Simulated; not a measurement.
# S2Re, r2SCAN: a self-consistent calculation at fixed positions

Program: an electronic-structure code (development build), plane waves with its own PAW datasets. The cell is a known structure type with other elements put in, at an estimated volume. It was generated, and needn't be a real material.

## Input

Lengths are in Å, energies in eV and positions fractional. Keys for the starting density, mixing and convergence are left out.

```yaml
crystal:
  lattice:
    - [3.15234735, 0.0, 0.0]
    - [-1.57617368, 2.73001762, 0.0]
    - [-1.57617368, 0.91000621, 6.1897857]
  atoms:
    - { symbol: S, position: [0.7497, 0.2503, 0.249] }
    - { symbol: Re, position: [0.3333, 0.6667, 0.0] }
    - { symbol: S, position: [0.5833, 0.4167, 0.75] }
kpoints:
  mp_grid: { grid: [7, 7, 3], shift: [0.0, 0.0, 0.5] }
magnetization:
  spin_polarized: false
scf:
  occupations: { method: fermi_dirac, width: 0.0386 }
  lower_state_search: "off"
hamiltonian:
  pseudopotentials: { kind: paw }
  xc: r2scan
basis:
  ecutwfc: 500
```

## Result

- Free energy: -12693.3866 eV per cell, -4231.1289 eV per atom (its zero depends on the PAW datasets)
- Energy extrapolated to zero smearing: -12693.3791 eV per cell
- Valence electrons: 27
- k-points at the start of the run: 44
- Spin: not polarised

Electrons near each atom are the smooth valence density's integral over a sphere (radii in Å: S 1.32, Re 1.40). The spheres may overlap, only waves up to 11 Å⁻¹ are summed, and the values aren't ionic charges.

| Atom | Electrons |
|---|---|
| S 1 | 5.55 |
| Re 2 | 13.94 |
| S 3 | 5.54 |

Long-wave Fourier components of the smooth valence density, as its integral over the cell times exp(-iG·r), in electrons:

| h k l | d, Å | Re | Im |
|---|---|---|---|
| 0 0 1 | 6.190 | 12.8 | 0.00 |
| 0 0 2 | 3.095 | 3.13 | -0.03 |
| 0 1 0 | 2.701 | -5.51 | 3.12 |
| 1 0 0 | 2.701 | -5.51 | -3.12 |
| 1 -1 -1 | 2.701 | -5.52 | 3.11 |
| 1 0 -1 | 2.619 | -4.50 | -4.33 |
| 0 1 1 | 2.619 | -4.50 | 4.33 |
| 1 -1 0 | 2.619 | -4.50 | 4.33 |
| 0 1 -1 | 2.353 | -2.23 | 6.45 |
| 1 0 1 | 2.353 | -2.23 | -6.45 |
| 1 -1 -2 | 2.353 | -2.23 | 6.45 |
| 0 1 2 | 2.200 | -1.64 | 6.42 |
| 1 0 -2 | 2.200 | -1.64 | -6.42 |
| 1 -1 1 | 2.200 | -1.64 | 6.42 |

This state isn't known to be the ground state.
